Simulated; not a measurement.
# Ru2Sn8Li2, a composed functional: a self-consistent calculation at fixed positions

Program: an electronic-structure code (development build), plane waves with its own PAW datasets. The cell is a known structure type with other elements put in, at an estimated volume. It was generated, and needn't be a real material.

## Input

Lengths are in Å, energies in eV and positions fractional. Keys for the starting density, mixing and convergence are left out.

```yaml
crystal:
  lattice:
    - [0.0, 6.578921, 0.0]
    - [6.578921, 0.0, 0.0]
    - [3.28946, 3.28946, -5.656747]
  atoms:
    - { symbol: Ru, position: [0.25, 0.25, 0.5] }
    - { symbol: Ru, position: [0.75, 0.75, 0.5] }
    - { symbol: Sn, position: [0.70742, 0.5237, 0.26888] }
    - { symbol: Sn, position: [0.5237, 0.0237, 0.26888] }
    - { symbol: Sn, position: [0.0237, 0.20742, 0.26888] }
    - { symbol: Sn, position: [0.20742, 0.70742, 0.26888] }
    - { symbol: Sn, position: [0.79258, 0.29258, 0.73112] }
    - { symbol: Sn, position: [0.9763, 0.79258, 0.73112] }
    - { symbol: Sn, position: [0.4763, 0.9763, 0.73112] }
    - { symbol: Sn, position: [0.29258, 0.4763, 0.73112] }
    - { symbol: Li, position: [0.0, 0.0, 0.0] }
    - { symbol: Li, position: [0.5, 0.5, 0.0] }
kpoints:
  mp_grid: { grid: [3, 3, 3], shift: [0.0, 0.0, 0.5] }
magnetization:
  spin_polarized: false
scf:
  occupations: { method: fermi_dirac }
  lower_state_search: "off"
hamiltonian:
  pseudopotentials: { kind: paw }
  xc: { exchange: r2scan, correlation: pbesol }
basis:
  ecutwfc: 500
```

## Result

- Free energy: -60592.3207 eV per cell, -5049.3601 eV per atom (its zero depends on the PAW datasets)
- Energy extrapolated to zero smearing: -60592.2460 eV per cell
- Valence electrons: 150
- k-points at the start of the run: 6
- Spin: not polarised

Electrons near each atom are the smooth valence density's integral over a sphere (radii in Å: Ru 1.40, Sn 1.40, Li 1.40). The spheres may overlap, only waves up to 11 Å⁻¹ are summed, and the values aren't ionic charges.

| Atom | Electrons |
|---|---|
| Ru 1 | 15.22 |
| Ru 2 | 15.22 |
| Sn 3 | 12.29 |
| Sn 4 | 12.29 |
| Sn 5 | 12.29 |
| Sn 6 | 12.29 |
| Sn 7 | 12.29 |
| Sn 8 | 12.29 |
| Sn 9 | 12.29 |
| Sn 10 | 12.29 |
| Li 11 | 2.85 |
| Li 12 | 2.85 |

Long-wave Fourier components of the smooth valence density, as its integral over the cell times exp(-iG·r), in electrons:

| h k l | d, Å | Re | Im |
|---|---|---|---|
| 0 0 1 | 5.657 | -33.7 | 0.00 |
| 1 1 1 | 4.652 | 4.65 | 0.00 |
| 1 -1 0 | 4.652 | 4.65 | 0.00 |
| 1 1 0 | 3.593 | -15.7 | 0.00 |
| 1 1 2 | 3.593 | -15.7 | 0.00 |
| 1 -1 1 | 3.593 | -15.7 | 0.00 |
| 1 -1 -1 | 3.593 | -15.7 | 0.00 |
| 0 2 1 | 3.289 | -3.31 | 0.00 |
| 2 0 1 | 3.289 | -3.31 | 0.00 |
| 1 2 1 | 2.848 | 31.7 | 0.00 |
| 1 -2 0 | 2.848 | -31.7 | 0.00 |
| 1 -2 -1 | 2.848 | -31.7 | 0.00 |
| 2 1 1 | 2.848 | -31.7 | 0.00 |
| 2 -1 0 | 2.848 | 31.7 | 0.00 |

This state isn't known to be the ground state.
